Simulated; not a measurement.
# Ni2Na2F6, r2SCAN: a self-consistent calculation at fixed positions

Program: an electronic-structure code (development build), plane waves with its own PAW datasets. The cell is a slab in vacuum. It was generated, and needn't be a real material.

## Input

Lengths are in Å, energies in eV and positions fractional. Keys for the starting density, mixing and convergence are left out.

```yaml
crystal:
  lattice:
    - [5.403272, 0.0, 0.0]
    - [0.883958, -2.948125, 0.0]
    - [0.0, 0.0, 22.86243268]
  atoms:
    - { symbol: Ni, position: [0.002379, 0.988852, 0.39008215], spin: 2.0 }
    - { symbol: Ni, position: [0.005599, 0.939877, 0.5486995], spin: -2.0 }
    - { symbol: Na, position: [0.503608, 0.185652, 0.62821104] }
    - { symbol: Na, position: [0.517957, 0.705094, 0.47076492] }
    - { symbol: F, position: [0.152895, 0.852622, 0.62811823] }
    - { symbol: F, position: [0.85389, 0.038069, 0.47105574] }
    - { symbol: F, position: [0.750202, 0.622712, 0.37178896] }
    - { symbol: F, position: [0.261954, 0.327712, 0.53035857] }
    - { symbol: F, position: [0.264866, 0.346026, 0.40742334] }
    - { symbol: F, position: [0.756115, 0.565577, 0.56713236] }
kpoints:
  mp_grid: { grid: [4, 6, 1], shift: [0.5, 0.5, 0.0] }
magnetization:
  spin_polarized: true
scf:
  occupations: { method: methfessel_paxton, width: 0.2122 }
hamiltonian:
  pseudopotentials: { kind: paw }
  xc: r2scan
efield:
  axis: 3
  dipole_correction: true
  amplitude: 0.163
basis:
  ecutwfc: 500
```

## Result

- Free energy: -19532.6185 eV per cell, -1953.2619 eV per atom (its zero depends on the PAW datasets)
- Energy extrapolated to zero smearing: -19532.6185 eV per cell
- Valence electrons: 96
- k-points at the start of the run: 12
- Spin: collinear
- Total spin moment of the cell: about 0.0 μB

Electrons near each atom are the smooth valence density's integral over a sphere (radii in Å: Ni 1.38, Na 1.40, F 0.96). The spheres may overlap, only waves up to 11 Å⁻¹ are summed, and the values aren't ionic charges. The spin moments are the program's own, from other spheres that don't overlap.

| Atom | Electrons | Spin moment, μB |
|---|---|---|
| Ni 1 | 17.17 | 1.69 |
| Ni 2 | 17.56 | -1.69 |
| Na 3 | 8.21 | 0.00 |
| Na 4 | 8.31 | 0.00 |
| F 5 | 6.73 | -0.04 |
| F 6 | 6.77 | 0.02 |
| F 7 | 6.70 | 0.08 |
| F 8 | 6.75 | -0.07 |
| F 9 | 6.71 | 0.07 |
| F 10 | 6.75 | -0.07 |

Long-wave Fourier components of the smooth valence density, as the integral over the cell of the density times exp(-iG·r), in electrons:

| h k l | d, Å | Re | Im |
|---|---|---|---|
| 0 0 1 | 22.862 | -81.4 | -2.16 |
| 0 0 2 | 11.431 | 45.1 | 2.62 |
| 0 0 3 | 7.621 | -5.25 | -0.18 |
| 0 0 4 | 5.716 | -20.5 | -5.27 |
| 1 0 0 | 5.176 | 23.2 | 0.04 |
| 1 0 1 | 5.048 | -15.3 | -7.16 |
| 1 0 -1 | 5.048 | -24.8 | 6.67 |
| 1 0 2 | 4.715 | 6.15 | 8.98 |
| 1 0 -2 | 4.715 | 17.5 | -7.35 |
| 0 0 5 | 4.572 | 24.4 | 12.4 |
| 1 0 3 | 4.282 | 0.55 | -2.94 |
| 1 0 -3 | 4.282 | -3.48 | -0.18 |
| 1 0 4 | 3.837 | -4.40 | -9.04 |
| 1 0 -4 | 3.837 | -10.6 | 13.3 |

This state isn't known to be the ground state.
